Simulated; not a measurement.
# AlPt4, PBE: a self-consistent calculation at fixed positions

Program: an electronic-structure code (development build), plane waves with its own PAW datasets. The system is an isolated atom, molecule or cluster in a periodic box.

## Input

Lengths are in Å, energies in eV and positions fractional. Keys for the starting density, mixing and convergence are left out.

```yaml
crystal:
  lattice:
    - [12.297215, 0.0, 0.0]
    - [0.0, 11.768243, 0.0]
    - [0.0, 0.0, 11.266533]
  atoms:
    - { symbol: Al, position: [0.512046221, 0.499808655, 0.528345668], spin: 0.2 }
    - { symbol: Pt, position: [0.582912991, 0.651819151, 0.404158943], spin: 0.2 }
    - { symbol: Pt, position: [0.480561134, 0.348180849, 0.373085505], spin: 0.2 }
    - { symbol: Pt, position: [0.654595044, 0.600799864, 0.626914495], spin: 0.2 }
    - { symbol: Pt, position: [0.345404956, 0.377381134, 0.561717234], spin: 0.2 }
kpoints:
  mp_grid: { grid: [1, 1, 1], shift: [0.0, 0.0, 0.0] }
magnetization:
  spin_polarized: true
scf:
  occupations: { method: cold, width: 0.015 }
hamiltonian:
  pseudopotentials: { kind: paw }
  xc: pbe
basis:
  ecutwfc: 420
```

## Result

- Free energy: -50619.0151 eV per cell, -10123.8030 eV per atom (its zero depends on the PAW datasets)
- Energy extrapolated to zero smearing: -50619.0151 eV per cell
- Valence electrons: 75
- k-points at the start of the run: 1
- Spin: collinear
- Total spin moment of the cell: about 1.0 μB

Electrons near each atom are the smooth valence density's integral over a sphere (radii in Å: Al 1.40, Pt 1.40). The spheres may overlap, only waves up to 11 Å⁻¹ are summed, and the values aren't ionic charges. The spin moments are the program's own, from other spheres that don't overlap.

| Atom | Electrons | Spin moment, μB |
|---|---|---|
| Al 1 | 2.22 | -0.01 |
| Pt 2 | 16.71 | 0.20 |
| Pt 3 | 16.67 | 0.29 |
| Pt 4 | 16.75 | 0.14 |
| Pt 5 | 16.69 | 0.23 |

Long-wave Fourier components of the smooth valence density, as its integral over the cell times exp(-iG·r), in electrons:

| h k l | d, Å | Re | Im |
|---|---|---|---|
| 1 0 0 | 12.297 | -54.8 | 6.72 |
| 0 1 0 | 11.768 | -49.2 | -1.81 |
| 0 0 1 | 11.267 | -57.3 | -2.81 |
| 1 1 0 | 8.502 | 8.67 | -2.34 |
| 1 -1 0 | 8.502 | 61.3 | -7.79 |
| 1 0 1 | 8.307 | 39.9 | 6.63 |
| 1 0 -1 | 8.307 | 43.0 | -11.8 |
| 0 1 1 | 8.138 | 32.9 | 0.07 |
| 0 1 -1 | 8.138 | 42.4 | 4.19 |
| 1 1 1 | 6.787 | 0.78 | -7.24 |
| 1 1 -1 | 6.787 | -12.5 | 7.38 |
| 1 -1 1 | 6.787 | -49.3 | 4.84 |
| 1 -1 -1 | 6.787 | -45.2 | 2.70 |
| 2 0 0 | 6.149 | 13.9 | -9.98 |

This state isn't known to be the ground state.
